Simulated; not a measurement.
# Ag3SbTe4, r2SCAN: a self-consistent calculation at fixed positions

Program: an electronic-structure code (development build), plane waves with its own PAW datasets. The cell is a known structure type with other elements put in, at an estimated volume. It was generated, and needn't be a real material.

## Input

Lengths are in Å, energies in eV and positions fractional. Keys for the starting density, mixing and convergence are left out.

```yaml
crystal:
  lattice:
    - [0.0, 6.155614, 0.0]
    - [6.155614, 0.0, 0.0]
    - [3.077807, 3.077807, -6.132888]
  atoms:
    - { symbol: Ag, position: [0.5, 0.5, 0.0] }
    - { symbol: Sb, position: [0.0, 0.0, 0.0] }
    - { symbol: Te, position: [0.61081, 0.61081, 0.26258] }
    - { symbol: Te, position: [0.38919, 0.87339, 0.73742] }
    - { symbol: Te, position: [0.12661, 0.12661, 0.26258] }
    - { symbol: Te, position: [0.87339, 0.38919, 0.73742] }
    - { symbol: Ag, position: [0.75, 0.25, 0.5] }
    - { symbol: Ag, position: [0.25, 0.75, 0.5] }
kpoints:
  mp_grid: { grid: [3, 3, 3], shift: [0.0, 0.0, 0.5] }
magnetization:
  spin_polarized: false
scf:
  occupations: { method: fermi_dirac }
  lower_state_search: "off"
hamiltonian:
  pseudopotentials: { kind: paw }
  xc: r2scan
basis:
  ecutwfc: 500
```

## Result

- Free energy: -57289.9243 eV per cell, -7161.2405 eV per atom (its zero depends on the PAW datasets)
- Energy extrapolated to zero smearing: -57289.8921 eV per cell
- Valence electrons: 136
- k-points at the start of the run: 6
- Spin: not polarised

Electrons near each atom are the smooth valence density's integral over a sphere (radii in Å: Ag 1.40, Sb 1.40, Te 1.40). The spheres may overlap, only waves up to 11 Å⁻¹ are summed, and the values aren't ionic charges.

| Atom | Electrons |
|---|---|
| Ag 1 | 18.25 |
| Sb 2 | 13.09 |
| Te 3 | 14.23 |
| Te 4 | 14.23 |
| Te 5 | 14.23 |
| Te 6 | 14.23 |
| Ag 7 | 18.31 |
| Ag 8 | 18.31 |

Long-wave Fourier components of the smooth valence density, as its integral over the cell times exp(-iG·r), in electrons:

| h k l | d, Å | Re | Im |
|---|---|---|---|
| 0 0 1 | 6.133 | -8.60 | 0.00 |
| 0 1 0 | 5.502 | -6.10 | 0.00 |
| 0 1 1 | 5.502 | -6.10 | 0.00 |
| 1 0 0 | 5.502 | -6.10 | 0.00 |
| 1 0 1 | 5.502 | -6.10 | 0.00 |
| 1 1 1 | 4.353 | -4.28 | 0.00 |
| 1 -1 0 | 4.353 | -4.28 | 0.00 |
| 1 1 0 | 3.550 | 52.1 | -42.5 |
| 1 1 2 | 3.550 | 52.1 | 42.5 |
| 1 -1 1 | 3.550 | 52.1 | -42.5 |
| 1 -1 -1 | 3.550 | 52.1 | 42.5 |
| 0 1 2 | 3.406 | -2.56 | 0.00 |
| 0 1 -1 | 3.406 | -2.56 | 0.00 |
| 1 0 2 | 3.406 | -2.56 | 0.00 |

This state isn't known to be the ground state.
